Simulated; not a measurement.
# CuAg2Se2, PBE +U: a self-consistent calculation at fixed positions

Program: an electronic-structure code (development build), plane waves with its own PAW datasets. The cell is a crystal's, with a point defect. It was generated, and needn't be a real material.

## Input

Lengths are in Å, energies in eV and positions fractional. Keys for the starting density, mixing and convergence are left out.

```yaml
crystal:
  lattice:
    - [4.118513, 0.013903, 0.003204]
    - [0.013784, 4.056447, -0.001022]
    - [0.004925, -0.001584, 6.372012]
  atoms:
    - { symbol: Cu, position: [0.761395, 0.274403, 0.894734] }
    - { symbol: Ag, position: [0.285653, 0.248347, 0.458084] }
    - { symbol: Ag, position: [0.716123, 0.739924, 0.533212] }
    - { symbol: Se, position: [0.246926, 0.256994, 0.899459] }
    - { symbol: Se, position: [0.787359, 0.736134, 0.138247] }
  symmetry: { detect: false, time_reversal: true }
kpoints:
  mp_grid: { grid: [5, 5, 3], shift: [0.0, 0.5, 0.5] }
magnetization:
  spin_polarized: true
scf:
  occupations: { method: fermi_dirac, width: 0.0106 }
  lower_state_search: "off"
hamiltonian:
  pseudopotentials: { kind: paw }
  xc: pbe
  hubbard: { projectors: atomic, sites: [{ species: Cu, l: d, u_eff: 3.56 }] }
basis:
  ecutwfc: 420
```

## Result

- Free energy: -32741.6236 eV per cell, -6548.3247 eV per atom (its zero depends on the PAW datasets)
- Energy extrapolated to zero smearing: -32741.6229 eV per cell
- Valence electrons: 89
- k-points at the start of the run: 38
- Spin: collinear
- Total spin moment of the cell: about -0.3 μB

Electrons near each atom are the smooth valence density's integral over a sphere (radii in Å: Cu 1.40, Ag 1.40, Se 1.40). The spheres may overlap, only waves up to 11 Å⁻¹ are summed, and the values aren't ionic charges. The spin moments are the program's own, from other spheres that don't overlap.

| Atom | Electrons | Spin moment, μB |
|---|---|---|
| Cu 1 | 19.30 | -0.03 |
| Ag 2 | 17.87 | 0.00 |
| Ag 3 | 18.00 | -0.01 |
| Se 4 | 15.44 | -0.04 |
| Se 5 | 14.89 | -0.06 |

Eigenvalues of the Hubbard occupation matrices (spin up; spin down):

- Cu 1 3d: 0.95 0.98 0.99 0.99 1.00; 0.95 0.99 0.99 0.99 1.00

Long-wave Fourier components of the smooth valence density, as its integral over the cell times exp(-iG·r), in electrons:

| h k l | d, Å | Re | Im |
|---|---|---|---|
| 0 0 1 | 6.372 | 1.70 | 7.44 |
| 1 0 0 | 4.118 | -2.18 | 15.9 |
| 0 1 0 | 4.056 | -4.94 | -16.0 |
| 1 0 1 | 3.461 | 8.68 | 8.72 |
| 1 0 -1 | 3.456 | 8.66 | 10.9 |
| 0 1 -1 | 3.423 | -21.0 | -12.8 |
| 0 1 1 | 3.421 | 16.6 | -15.1 |
| 0 0 2 | 3.186 | 28.6 | 15.4 |
| 1 1 0 | 2.900 | -30.9 | -2.15 |
| 1 -1 0 | 2.880 | 30.2 | -4.85 |
| 1 1 1 | 2.640 | 21.8 | 9.82 |
| 1 1 -1 | 2.639 | 13.5 | -11.0 |
| 1 -1 1 | 2.626 | -21.5 | -11.7 |
| 1 -1 -1 | 2.623 | -15.2 | 8.71 |

This state isn't known to be the ground state.
